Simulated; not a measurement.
# Y2Ge2K2S8, a composed functional: a self-consistent calculation at fixed positions

Program: an electronic-structure code (development build), plane waves with its own PAW datasets. The cell is strained, with displaced atoms. It was generated, and needn't be a real material.

## Input

Lengths are in Å, energies in eV and positions fractional. Keys for the starting density, mixing and convergence are left out.

```yaml
crystal:
  lattice:
    - [6.324449, -0.00048, -0.000761]
    - [-0.000496, 6.537126, 0.000784]
    - [-2.629197, 0.001167, 8.063462]
  atoms:
    - { symbol: "Y", position: [0.213498, 0.493457, 0.578297] }
    - { symbol: "Y", position: [0.749672, 0.965826, 0.432211] }
    - { symbol: Ge, position: [0.826999, 0.509952, 0.686535] }
    - { symbol: Ge, position: [0.197404, 0.01795, 0.328198] }
    - { symbol: K, position: [0.284812, 0.485994, 0.044642] }
    - { symbol: K, position: [0.699364, 0.993906, 0.938871] }
    - { symbol: S, position: [0.57885, 0.487341, 0.806439] }
    - { symbol: S, position: [0.428529, 0.051977, 0.142639] }
    - { symbol: S, position: [0.074451, 0.768511, 0.751434] }
    - { symbol: S, position: [0.991531, 0.200874, 0.312764] }
    - { symbol: S, position: [0.961084, 0.236826, 0.700044] }
    - { symbol: S, position: [0.035269, 0.774371, 0.324598] }
    - { symbol: S, position: [0.549142, 0.554414, 0.446269] }
    - { symbol: S, position: [0.489548, 0.058302, 0.57378] }
kpoints:
  mp_grid: { grid: [3, 3, 3], shift: [0.5, 0.0, 0.0] }
magnetization:
  spin_polarized: false
scf:
  occupations: { method: fermi_dirac, width: 0.0613 }
  lower_state_search: "off"
hamiltonian:
  pseudopotentials: { kind: paw }
  xc: { exchange: { b88: 0.6, slater: 0.4 }, correlation: lda }
basis:
  ecutwfc: 420
```

## Result

- Free energy: -26557.0436 eV per cell, -1896.9317 eV per atom (its zero depends on the PAW datasets)
- Energy extrapolated to zero smearing: -26557.0436 eV per cell
- Valence electrons: 116
- k-points at the start of the run: 14
- Spin: not polarised

Electrons near each atom are the smooth valence density's integral over a sphere (radii in Å: Y 1.40, Ge 1.40, K 1.40, S 1.32). The spheres may overlap, only waves up to 11 Å⁻¹ are summed, and the values aren't ionic charges.

| Atom | Electrons |
|---|---|
| Y 1 | 8.98 |
| Y 2 | 9.07 |
| Ge 3 | 13.92 |
| Ge 4 | 14.55 |
| K 5 | 7.84 |
| K 6 | 7.85 |
| S 7 | 5.56 |
| S 8 | 5.34 |
| S 9 | 5.39 |
| S 10 | 6.20 |
| S 11 | 5.71 |
| S 12 | 5.89 |
| S 13 | 5.42 |
| S 14 | 5.51 |

Long-wave Fourier components of the smooth valence density, as the integral over the cell of the density times exp(-iG·r), in electrons:

| h k l | d, Å | Re | Im |
|---|---|---|---|
| 0 0 1 | 8.063 | -24.1 | 4.06 |
| 0 1 0 | 6.537 | 2.88 | -1.48 |
| 1 0 0 | 6.013 | 7.95 | -1.19 |
| 1 0 -1 | 5.750 | 9.88 | -2.40 |
| 0 1 1 | 5.079 | -1.92 | -30.5 |
| 0 1 -1 | 5.077 | 0.18 | 28.0 |
| 1 -1 0 | 4.426 | 0.10 | -0.47 |
| 1 1 0 | 4.425 | -2.79 | 2.11 |
| 1 -1 -1 | 4.318 | -1.76 | 16.9 |
| 1 1 -1 | 4.317 | 2.25 | 13.7 |
| 1 0 1 | 4.232 | -27.7 | 0.07 |
| 0 0 2 | 4.032 | -6.18 | 3.46 |
| 1 0 -2 | 3.965 | -15.3 | -3.09 |
| 1 1 1 | 3.553 | -1.02 | 4.67 |

This state isn't known to be the ground state.
